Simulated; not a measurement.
# Zn6B2Cs2, r2SCAN: a self-consistent calculation at fixed positions

Program: an electronic-structure code (development build), plane waves with its own PAW datasets. The cell is a known structure type with other elements put in, at an estimated volume. It was generated, and needn't be a real material.

## Input

Lengths are in Å, energies in eV and positions fractional. Keys for the starting density, mixing and convergence are left out.

```yaml
crystal:
  lattice:
    - [2.4356, 4.218581, 0.0]
    - [-2.4356, 4.218581, 0.0]
    - [0.0, 0.0, 10.169934]
  atoms:
    - { symbol: Zn, position: [0.148, 0.148, 0.25] }
    - { symbol: Zn, position: [0.852, 0.296, 0.75] }
    - { symbol: Zn, position: [0.704, 0.148, 0.25] }
    - { symbol: Zn, position: [0.852, 0.852, 0.75] }
    - { symbol: Zn, position: [0.148, 0.704, 0.25] }
    - { symbol: Zn, position: [0.296, 0.852, 0.75] }
    - { symbol: B, position: [0.3333, 0.3334, 0.25] }
    - { symbol: B, position: [0.6666, 0.6667, 0.75] }
    - { symbol: Cs, position: [0.0, 0.0, 0.0] }
    - { symbol: Cs, position: [0.0, 0.0, 0.5] }
kpoints:
  mp_grid: { grid: [4, 4, 2], shift: [0.0, 0.0, 0.0] }
magnetization:
  spin_polarized: false
scf:
  occupations: { method: fermi_dirac }
  lower_state_search: "off"
hamiltonian:
  pseudopotentials: { kind: paw }
  xc: r2scan
basis:
  ecutwfc: 500
```

## Result

- Free energy: -31616.6692 eV per cell, -3161.6669 eV per atom (its zero depends on the PAW datasets)
- Energy extrapolated to zero smearing: -31616.6579 eV per cell
- Valence electrons: 96
- k-points at the start of the run: 14
- Spin: not polarised

Electrons near each atom are the smooth valence density's integral over a sphere (radii in Å: Zn 1.40, B 1.15, Cs 1.40). The spheres may overlap, only waves up to 11 Å⁻¹ are summed, and the values aren't ionic charges.

| Atom | Electrons |
|---|---|
| Zn 1 | 12.50 |
| Zn 2 | 12.51 |
| Zn 3 | 12.51 |
| Zn 4 | 12.50 |
| Zn 5 | 12.51 |
| Zn 6 | 12.51 |
| B 7 | 4.75 |
| B 8 | 4.75 |
| Cs 9 | 6.81 |
| Cs 10 | 6.81 |

Long-wave Fourier components of the smooth valence density, as its integral over the cell times exp(-iG·r), in electrons:

| h k l | d, Å | Re | Im |
|---|---|---|---|
| 0 0 2 | 5.085 | -55.9 | 0.00 |
| 0 1 0 | 4.219 | 25.5 | 0.00 |
| 1 0 0 | 4.219 | 25.5 | 0.00 |
| 1 1 0 | 4.219 | 25.6 | 0.00 |
| 0 1 1 | 3.897 | -16.1 | 0.00 |
| 0 1 -1 | 3.897 | 16.1 | 0.00 |
| 1 0 1 | 3.897 | -16.1 | 0.00 |
| 1 0 -1 | 3.897 | 16.1 | 0.00 |
| 1 1 1 | 3.897 | 16.1 | 0.00 |
| 1 1 -1 | 3.897 | -16.1 | 0.00 |
| 0 1 2 | 3.247 | -7.49 | 0.00 |
| 0 1 -2 | 3.247 | -7.49 | 0.00 |
| 1 0 2 | 3.247 | -7.49 | 0.00 |
| 1 0 -2 | 3.247 | -7.49 | 0.00 |

This state isn't known to be the ground state.
